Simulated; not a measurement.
# Sr2O3Co, a composed functional: a self-consistent calculation at fixed positions

Program: an electronic-structure code (development build), plane waves with its own PAW datasets. The cell is disordered. It was generated, and needn't be a real material.

## Input

Lengths are in Å, energies in eV and positions fractional. Keys for the starting density, mixing and convergence are left out.

```yaml
crystal:
  lattice:
    - [4.355126, 0.594376, -1.074418]
    - [-0.066098, 5.83774, 0.429592]
    - [-0.013359, -0.209602, 5.823051]
  atoms:
    - { symbol: Sr, position: [0.785469, 0.670791, 0.892647] }
    - { symbol: Sr, position: [0.466151, 0.36566, 0.345015] }
    - { symbol: O, position: [0.816984, 0.157473, 0.95959] }
    - { symbol: O, position: [0.514821, 0.86542, 0.291177] }
    - { symbol: Co, position: [0.043401, 0.952848, 0.418386] }
    - { symbol: O, position: [0.36798, 0.056672, 0.962791] }
kpoints:
  mp_grid: { grid: [4, 3, 3], shift: [0.5, 0.0, 0.0] }
magnetization:
  spin_polarized: false
scf:
  occupations: { method: fermi_dirac }
  lower_state_search: "off"
hamiltonian:
  pseudopotentials: { kind: paw }
  xc:
    exchange: { pbe: { weight: 1.0, kappa: 0.896, mu: 0.2589 } }
    correlation: pbe
basis:
  ecutwfc: 420
```

## Result

- Free energy: -13985.1448 eV per cell, -2330.8575 eV per atom (its zero depends on the PAW datasets)
- Energy extrapolated to zero smearing: -13984.9675 eV per cell
- Valence electrons: 55
- k-points at the start of the run: 18
- Spin: not polarised

Electrons near each atom are the smooth valence density's integral over a sphere (radii in Å: Sr 1.40, O 0.95, Co 1.39). The spheres may overlap, only waves up to 11 Å⁻¹ are summed, and the values aren't ionic charges.

| Atom | Electrons |
|---|---|
| Sr 1 | 7.91 |
| Sr 2 | 7.93 |
| O 3 | 5.30 |
| O 4 | 5.35 |
| Co 5 | 15.88 |
| O 6 | 5.25 |

Long-wave Fourier components of the smooth valence density, as its integral over the cell times exp(-iG·r), in electrons:

| h k l | d, Å | Re | Im |
|---|---|---|---|
| 0 1 0 | 5.811 | 18.4 | 3.01 |
| 0 0 1 | 5.638 | -2.36 | -11.8 |
| 1 0 0 | 4.359 | 2.52 | 2.48 |
| 0 1 1 | 4.184 | -5.13 | -10.4 |
| 1 0 -1 | 3.959 | -1.16 | 5.70 |
| 0 1 -1 | 3.921 | -5.44 | 2.48 |
| 1 1 0 | 3.698 | 7.96 | -1.25 |
| 1 1 -1 | 3.366 | -17.5 | 3.66 |
| 1 -1 0 | 3.308 | 11.9 | -10.0 |
| 1 -1 -1 | 3.185 | -12.0 | 8.54 |
| 1 0 1 | 3.095 | -12.5 | 10.6 |
| 0 2 0 | 2.905 | 7.96 | 5.09 |
| 1 1 1 | 2.875 | -12.5 | -11.2 |
| 0 0 2 | 2.819 | 9.35 | 24.8 |

This state isn't known to be the ground state.
